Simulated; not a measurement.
# Bi2Cl8, PBEsol: a self-consistent calculation at fixed positions

Program: an electronic-structure code (development build), plane waves with its own PAW datasets. The cell is a known structure type with other elements put in, then strained and with its atoms displaced. It was generated, and needn't be a real material.

## Input

Lengths are in Å, energies in eV and positions fractional. Keys for the starting density, mixing and convergence are left out.

```yaml
crystal:
  lattice:
    - [-0.017324, 5.258645, 0.007181]
    - [2.576824, -2.630729, 5.268426]
    - [7.653523, 2.59665, -5.305577]
  atoms:
    - { symbol: Bi, position: [0.28405, 0.772848, 0.76501] }
    - { symbol: Bi, position: [0.772465, 0.272657, 0.248964] }
    - { symbol: Cl, position: [0.903292, 0.417054, 0.694557] }
    - { symbol: Cl, position: [0.089621, 0.014402, 0.790284] }
    - { symbol: Cl, position: [0.096877, 0.581983, 0.310239] }
    - { symbol: Cl, position: [0.919311, 0.929345, 0.154079] }
    - { symbol: Cl, position: [0.403395, 0.684651, 0.945883] }
    - { symbol: Cl, position: [0.628403, 0.817988, 0.563529] }
    - { symbol: Cl, position: [0.656343, 0.342981, 0.048082] }
    - { symbol: Cl, position: [0.325645, 0.180335, 0.451752] }
kpoints:
  mp_grid: { grid: [4, 3, 2], shift: [0.5, 0.0, 0.0] }
magnetization:
  spin_polarized: false
scf:
  occupations: { method: fermi_dirac }
  lower_state_search: "off"
hamiltonian:
  pseudopotentials: { kind: paw }
  xc: pbesol
basis:
  ecutwfc: 420
```

## Result

- Free energy: -32972.7763 eV per cell, -3297.2776 eV per atom (its zero depends on the PAW datasets)
- Energy extrapolated to zero smearing: -32972.6661 eV per cell
- Valence electrons: 86
- k-points at the start of the run: 12
- Spin: not polarised

Electrons near each atom are the smooth valence density's integral over a sphere (radii in Å: Bi 1.40, Cl 1.28). The spheres may overlap, only waves up to 11 Å⁻¹ are summed, and the values aren't ionic charges.

| Atom | Electrons |
|---|---|
| Bi 1 | 13.29 |
| Bi 2 | 13.10 |
| Cl 3 | 6.17 |
| Cl 4 | 6.38 |
| Cl 5 | 6.43 |
| Cl 6 | 6.16 |
| Cl 7 | 6.24 |
| Cl 8 | 6.25 |
| Cl 9 | 6.22 |
| Cl 10 | 6.13 |

Long-wave Fourier components of the smooth valence density, as its integral over the cell times exp(-iG·r), in electrons:

| h k l | d, Å | Re | Im |
|---|---|---|---|
| 0 0 1 | 9.213 | 2.18 | 1.67 |
| 0 1 0 | 5.796 | 0.31 | 2.31 |
| 0 1 -1 | 5.281 | 20.3 | -1.89 |
| 1 0 0 | 4.713 | 3.62 | 0.40 |
| 1 -1 1 | 4.702 | -4.66 | -0.41 |
| 0 0 2 | 4.607 | -19.3 | -0.80 |
| 0 1 1 | 4.601 | -21.9 | 6.90 |
| 1 -1 0 | 4.575 | -19.9 | -0.38 |
| 1 0 1 | 4.556 | 19.1 | -2.15 |
| 1 0 -1 | 3.909 | -18.6 | 6.17 |
| 0 1 -2 | 3.907 | 2.29 | 1.04 |
| 1 -1 2 | 3.886 | 22.7 | -2.36 |
| 1 -1 -1 | 3.679 | 2.17 | -0.73 |
| 1 0 2 | 3.655 | -1.47 | -0.97 |

This state isn't known to be the ground state.
